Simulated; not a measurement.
# Ni2NbGa, a composed functional: a self-consistent calculation at fixed positions

Program: an electronic-structure code (development build), plane waves with its own PAW datasets. The cell is a known structure type with other elements put in, at an estimated volume. It was generated, and needn't be a real material.

## Input

Lengths are in Å, energies in eV and positions fractional. Keys for the starting density, mixing and convergence are left out.

```yaml
crystal:
  lattice:
    - [0.0, 2.968183, 2.968183]
    - [2.968183, 0.0, 2.968183]
    - [2.968183, 2.968183, 0.0]
  atoms:
    - { symbol: Ni, position: [0.25, 0.25, 0.25], spin: 2.0 }
    - { symbol: Ni, position: [0.75, 0.75, 0.75], spin: 2.0 }
    - { symbol: Nb, position: [0.5, 0.5, 0.5], spin: 1.0 }
    - { symbol: Ga, position: [0.0, 0.0, 0.0] }
kpoints:
  mp_grid: { grid: [5, 5, 5], shift: [0, 0, 0] }
magnetization:
  spin_polarized: true
scf:
  occupations: { method: fermi_dirac }
hamiltonian:
  pseudopotentials: { kind: paw }
  xc:
    exchange: pbe
    correlation: pbe
    exx: { coeff: 0.331, omega: 0.269 }
basis:
  ecutwfc: 420
```

## Result

- Free energy: -20014.3326 eV per cell, -5003.5831 eV per atom (its zero depends on the PAW datasets)
- Energy extrapolated to zero smearing: -20014.3201 eV per cell
- Valence electrons: 62
- k-points at the start of the run: 10
- Spin: collinear, with every site's spin moment under 0.01 μB

Electrons near each atom are the smooth valence density's integral over a sphere (radii in Å: Ni 1.38, Nb 1.40, Ga 1.40). The spheres may overlap, only waves up to 11 Å⁻¹ are summed, and the values aren't ionic charges.

| Atom | Electrons |
|---|---|
| Ni 1 | 18.20 |
| Ni 2 | 18.20 |
| Nb 3 | 11.41 |
| Ga 4 | 12.52 |

Long-wave Fourier components of the smooth valence density, as the integral over the cell of the density times exp(-iG·r), in electrons:

| h k l | d, Å | Re | Im |
|---|---|---|---|
| 0 0 1 | 3.427 | 2.06 | 0.00 |
| 0 1 0 | 3.427 | 2.06 | 0.00 |
| 1 0 0 | 3.427 | 2.06 | 0.00 |
| 1 1 1 | 3.427 | 2.06 | 0.00 |
| 0 1 1 | 2.968 | -11.7 | 0.00 |
| 1 0 1 | 2.968 | -11.7 | 0.00 |
| 1 1 0 | 2.968 | -11.7 | 0.00 |
| 0 1 -1 | 2.099 | 33.1 | 0.00 |
| 1 0 -1 | 2.099 | 33.1 | 0.00 |
| 1 1 2 | 2.099 | 33.1 | 0.00 |
| 1 2 1 | 2.099 | 33.1 | 0.00 |
| 1 -1 0 | 2.099 | 33.1 | 0.00 |
| 2 1 1 | 2.099 | 33.1 | 0.00 |
| 0 1 2 | 1.790 | 3.45 | 0.00 |

This state isn't known to be the ground state.
